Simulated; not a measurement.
# Ag10Eu2, PBE: a self-consistent calculation at fixed positions

Program: an electronic-structure code (development build), plane waves with its own PAW datasets. The cell matches entry 2105375 of the Crystallography Open Database, at 0.961 times its volume per atom.

## Input

Lengths are in Å, energies in eV and positions fractional. Keys for the starting density, mixing and convergence are left out.

```yaml
crystal:
  lattice:
    - [5.54526117, 0.0, 0.0]
    - [-5.54526117, 9.60467532, 0.0]
    - [0.0, 0.0, 4.58206052]
  atoms:
    - { symbol: Ag, position: [0.3333, 0.33335, 0.0] }
    - { symbol: Ag, position: [0.3333, 0.83335, 0.0] }
    - { symbol: Ag, position: [0.6666, 0.16665, 0.0] }
    - { symbol: Ag, position: [0.6666, 0.66665, 0.0] }
    - { symbol: Ag, position: [0.5, 0.0, 0.5] }
    - { symbol: Ag, position: [0.5, 0.5, 0.5] }
    - { symbol: Ag, position: [0.5, 0.25, 0.5] }
    - { symbol: Ag, position: [0.5, 0.75, 0.5] }
    - { symbol: Ag, position: [0.0, 0.25, 0.5] }
    - { symbol: Ag, position: [0.0, 0.75, 0.5] }
    - { symbol: Eu, position: [0.0, 0.0, 0.0] }
    - { symbol: Eu, position: [0.0, 0.5, 0.0] }
kpoints:
  mp_grid: { grid: [4, 2, 4], shift: [0.0, 0.5, 0.0] }
magnetization:
  spin_polarized: true
scf:
  occupations: { method: fermi_dirac }
hamiltonian:
  pseudopotentials: { kind: paw }
  xc: pbe
basis:
  ecutwfc: 420
```

## Result

- Free energy: -93440.7325 eV per cell, -7786.7277 eV per atom (its zero depends on the PAW datasets)
- Energy extrapolated to zero smearing: -93440.6125 eV per cell
- Valence electrons: 224
- k-points at the start of the run: 12
- Spin: collinear

Electrons near each atom are the smooth valence density's integral over a sphere (radii in Å: Ag 1.40, Eu 1.40). The spheres may overlap, only waves up to 11 Å⁻¹ are summed, and the values aren't ionic charges. The spin moments are the program's own, from other spheres that don't overlap.

| Atom | Electrons | Spin moment, μB |
|---|---|---|
| Ag 1 | 18.16 | 0.00 |
| Ag 2 | 18.16 | 0.00 |
| Ag 3 | 18.16 | 0.00 |
| Ag 4 | 18.16 | 0.00 |
| Ag 5 | 18.18 | 0.00 |
| Ag 6 | 18.18 | 0.00 |
| Ag 7 | 18.17 | 0.00 |
| Ag 8 | 18.17 | 0.00 |
| Ag 9 | 18.17 | 0.00 |
| Ag 10 | 18.17 | 0.00 |
| Eu 11 | 14.74 | 6.78 |
| Eu 12 | 14.74 | 6.78 |

Long-wave Fourier components of the smooth valence density, as its integral over the cell times exp(-iG·r), in electrons:

| h k l | d, Å | Re | Im |
|---|---|---|---|
| 0 2 0 | 4.802 | -37.9 | 0.00 |
| 1 0 0 | 4.802 | -37.9 | -0.01 |
| 1 -2 0 | 4.802 | -37.9 | -0.01 |
| 0 0 1 | 4.582 | -5.81 | 0.00 |
| 0 2 1 | 3.315 | 21.1 | 0.00 |
| 0 2 -1 | 3.315 | 21.1 | 0.00 |
| 1 0 1 | 3.315 | 21.1 | -0.01 |
| 1 0 -1 | 3.315 | 21.1 | -0.01 |
| 1 -2 1 | 3.315 | 21.1 | -0.01 |
| 1 -2 -1 | 3.315 | 21.1 | -0.01 |
| 1 2 0 | 2.773 | 41.7 | 0.01 |
| 1 -4 0 | 2.773 | 41.7 | 0.01 |
| 2 -2 0 | 2.773 | 41.7 | 0.03 |
| 0 4 0 | 2.401 | 57.0 | 0.00 |

This state isn't known to be the ground state.
